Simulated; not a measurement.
# ReCl2, r2SCAN: a self-consistent calculation at fixed positions

Program: an electronic-structure code (development build), plane waves with its own PAW datasets. The cell is a known structure type with other elements put in, then strained and with its atoms displaced. It was generated, and needn't be a real material.

## Input

Lengths are in Å, energies in eV and positions fractional. Keys for the starting density, mixing and convergence are left out.

```yaml
crystal:
  lattice:
    - [3.636313, 0.007997, 0.056452]
    - [-1.811231, 3.256306, -0.04145]
    - [0.092754, -0.025088, 6.107745]
  atoms:
    - { symbol: Re, position: [0.037684, 0.009991, 0.984449] }
    - { symbol: Cl, position: [0.33267, 0.62384, 0.270337] }
    - { symbol: Cl, position: [0.703133, 0.32032, 0.774388] }
kpoints:
  mp_grid: { grid: [6, 6, 3], shift: [0.5, 0.5, 0.5] }
magnetization:
  spin_polarized: false
scf:
  occupations: { method: fermi_dirac }
  lower_state_search: "off"
hamiltonian:
  pseudopotentials: { kind: paw }
  xc: r2scan
basis:
  ecutwfc: 500
```

## Result

- Free energy: -13046.7560 eV per cell, -4348.9187 eV per atom (its zero depends on the PAW datasets)
- Energy extrapolated to zero smearing: -13046.6809 eV per cell
- Valence electrons: 29
- k-points at the start of the run: 54
- Spin: not polarised

Electrons near each atom are the smooth valence density's integral over a sphere (radii in Å: Re 1.40, Cl 1.28). The spheres may overlap, only waves up to 11 Å⁻¹ are summed, and the values aren't ionic charges.

| Atom | Electrons |
|---|---|
| Re 1 | 13.27 |
| Cl 2 | 6.16 |
| Cl 3 | 6.29 |

Long-wave Fourier components of the smooth valence density, as its integral over the cell times exp(-iG·r), in electrons:

| h k l | d, Å | Re | Im |
|---|---|---|---|
| 0 0 1 | 6.105 | 12.7 | 1.17 |
| 0 1 0 | 3.260 | 4.50 | -1.34 |
| 1 0 0 | 3.181 | 5.54 | -1.74 |
| 1 -1 0 | 3.169 | 4.87 | -0.39 |
| 0 0 2 | 3.053 | 1.41 | 3.69 |
| 0 1 -1 | 2.886 | 2.68 | -3.03 |
| 0 1 1 | 2.866 | 13.0 | 0.50 |
| 1 -1 1 | 2.849 | 12.6 | -2.76 |
| 1 0 1 | 2.848 | 2.00 | 0.42 |
| 1 0 -1 | 2.795 | 12.8 | -2.40 |
| 1 -1 -1 | 2.778 | 2.05 | -1.27 |
| 0 1 -2 | 2.238 | 7.36 | -0.57 |
| 1 -1 2 | 2.233 | 7.32 | -0.98 |
| 1 0 2 | 2.228 | 6.89 | -0.73 |

This state isn't known to be the ground state.
